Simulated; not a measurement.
# DyMn12, PBE: a self-consistent calculation at fixed positions

Program: an electronic-structure code (development build), plane waves with its own PAW datasets. The cell is a known structure type with other elements put in, then strained and with its atoms displaced. It was generated, and needn't be a real material.

## Input

Lengths are in Å, energies in eV and positions fractional. Keys for the starting density, mixing and convergence are left out.

```yaml
crystal:
  lattice:
    - [0.077745, 0.020274, 4.895805]
    - [4.474711, -4.325433, 2.499725]
    - [4.299071, 4.227537, -2.359518]
  atoms:
    - { symbol: Dy, position: [0.998068, 0.002013, 0.989222] }
    - { symbol: Mn, position: [0.000196, 0.357905, 0.360845] }
    - { symbol: Mn, position: [0.364993, 0.644551, 0.336308] }
    - { symbol: Mn, position: [0.001066, 0.64057, 0.649118] }
    - { symbol: Mn, position: [0.64394, 0.362568, 0.635563] }
    - { symbol: Mn, position: [0.505449, 0.773929, 0.780427] }
    - { symbol: Mn, position: [0.285287, 0.210865, 0.791422] }
    - { symbol: Mn, position: [0.510469, 0.219882, 0.221041] }
    - { symbol: Mn, position: [0.728147, 0.772216, 0.223446] }
    - { symbol: Mn, position: [0.492947, 0.003326, 0.504753] }
    - { symbol: Mn, position: [0.50198, 0.495294, 0.001591] }
    - { symbol: Mn, position: [0.982728, 0.005899, 0.494867] }
    - { symbol: Mn, position: [0.996762, 0.50511, 0.993269] }
kpoints:
  mp_grid: { grid: [4, 3, 3], shift: [0.0, 0.5, 0.0] }
magnetization:
  spin_polarized: false
scf:
  occupations: { method: fermi_dirac }
  lower_state_search: "off"
hamiltonian:
  pseudopotentials: { kind: paw }
  xc: pbe
basis:
  ecutwfc: 420
```

## Result

- Free energy: -57384.4362 eV per cell, -4414.1874 eV per atom (its zero depends on the PAW datasets)
- Energy extrapolated to zero smearing: -57383.7048 eV per cell
- Valence electrons: 200
- k-points at the start of the run: 19
- Spin: not polarised

Electrons near each atom are the smooth valence density's integral over a sphere (radii in Å: Dy 1.40, Mn 1.40). The spheres may overlap, only waves up to 11 Å⁻¹ are summed, and the values aren't ionic charges.

| Atom | Electrons |
|---|---|
| Dy 1 | 17.92 |
| Mn 2 | 14.49 |
| Mn 3 | 14.52 |
| Mn 4 | 14.51 |
| Mn 5 | 14.48 |
| Mn 6 | 14.68 |
| Mn 7 | 14.64 |
| Mn 8 | 14.72 |
| Mn 9 | 14.65 |
| Mn 10 | 14.82 |
| Mn 11 | 14.89 |
| Mn 12 | 14.81 |
| Mn 13 | 14.90 |

Long-wave Fourier components of the smooth valence density, as its integral over the cell times exp(-iG·r), in electrons:

| h k l | d, Å | Re | Im |
|---|---|---|---|
| 0 1 0 | 6.200 | -7.01 | -0.31 |
| 0 0 1 | 6.061 | -4.43 | 0.41 |
| 0 1 1 | 4.384 | -13.3 | 2.80 |
| 1 1 0 | 4.333 | -3.87 | -0.48 |
| 0 1 -1 | 4.286 | -13.3 | -0.16 |
| 1 0 0 | 4.266 | -4.72 | 3.16 |
| 1 1 -1 | 4.234 | -4.29 | 3.22 |
| 1 0 -1 | 4.216 | -4.97 | -4.29 |
| 1 2 0 | 3.107 | 11.1 | -0.37 |
| 0 2 0 | 3.100 | 7.21 | -4.37 |
| 1 1 1 | 3.083 | 11.3 | -1.46 |
| 1 2 -1 | 3.052 | 10.0 | 0.31 |
| 1 0 1 | 3.042 | 10.6 | -0.79 |
| 1 -1 0 | 3.034 | 11.0 | -1.27 |

This state isn't known to be the ground state.
